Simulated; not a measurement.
# Ba2Ti2O6, PBE +U: a self-consistent calculation at fixed positions

Program: an electronic-structure code (development build), plane waves with its own PAW datasets. The cell matches entry 1559963 of the Crystallography Open Database, at 1.017 times its volume per atom.

## Input

Lengths are in Å, energies in eV and positions fractional. Keys for the starting density, mixing and convergence are left out.

```yaml
crystal:
  lattice:
    - [4.05843177, 0.0, 0.0]
    - [0.0, 8.11686354, 0.0]
    - [0.0, 0.0, 4.05843177]
  atoms:
    - { symbol: Ba, position: [0.0, 0.0, 0.0] }
    - { symbol: Ba, position: [0.0, 0.5, 0.0] }
    - { symbol: Ti, position: [0.5, 0.25, 0.5] }
    - { symbol: Ti, position: [0.5, 0.75, 0.5] }
    - { symbol: O, position: [0.5, 0.25, 0.0] }
    - { symbol: O, position: [0.5, 0.75, 0.0] }
    - { symbol: O, position: [0.0, 0.25, 0.5] }
    - { symbol: O, position: [0.0, 0.75, 0.5] }
    - { symbol: O, position: [0.5, 0.0, 0.5] }
    - { symbol: O, position: [0.5, 0.5, 0.5] }
kpoints:
  mp_grid: { grid: [5, 3, 5], shift: [0.5, 0.0, 0.5] }
magnetization:
  spin_polarized: true
scf:
  occupations: { method: fermi_dirac }
hamiltonian:
  pseudopotentials: { kind: paw }
  xc: pbe
  hubbard:
    projectors: all-electron-ortho-atomic
    sites: [{ species: Ti, l: d, u_eff: 1.81 }]
basis:
  ecutwfc: 420
```

## Result

- Free energy: -20315.9054 eV per cell, -2031.5905 eV per atom (its zero depends on the PAW datasets)
- Energy extrapolated to zero smearing: -20315.9054 eV per cell
- Valence electrons: 80
- k-points at the start of the run: 12
- Spin: collinear, with every site's spin moment under 0.01 μB

Electrons near each atom are the smooth valence density's integral over a sphere (radii in Å: Ba 1.40, Ti 1.40, O 0.95). The spheres may overlap, only waves up to 11 Å⁻¹ are summed, and the values aren't ionic charges.

| Atom | Electrons |
|---|---|
| Ba 1 | 7.42 |
| Ba 2 | 7.42 |
| Ti 3 | 11.43 |
| Ti 4 | 11.43 |
| O 5 | 5.69 |
| O 6 | 5.69 |
| O 7 | 5.69 |
| O 8 | 5.69 |
| O 9 | 5.69 |
| O 10 | 5.69 |

Long-wave Fourier components of the smooth valence density, as its integral over the cell times exp(-iG·r), in electrons:

| h k l | d, Å | Re | Im |
|---|---|---|---|
| 0 0 1 | 4.058 | -17.0 | 0.00 |
| 0 2 0 | 4.058 | -17.0 | 0.00 |
| 1 0 0 | 4.058 | -17.0 | 0.00 |
| 0 2 1 | 2.870 | 11.2 | 0.00 |
| 0 2 -1 | 2.870 | 11.2 | 0.00 |
| 1 0 1 | 2.870 | 11.2 | 0.00 |
| 1 0 -1 | 2.870 | 11.2 | 0.00 |
| 1 2 0 | 2.870 | 11.2 | 0.00 |
| 1 -2 0 | 2.870 | 11.2 | 0.00 |
| 1 2 1 | 2.343 | 14.5 | 0.00 |
| 1 2 -1 | 2.343 | 14.5 | 0.00 |
| 1 -2 1 | 2.343 | 14.5 | 0.00 |
| 1 -2 -1 | 2.343 | 14.5 | 0.00 |
| 0 0 2 | 2.029 | 30.3 | 0.00 |

This state isn't known to be the ground state.
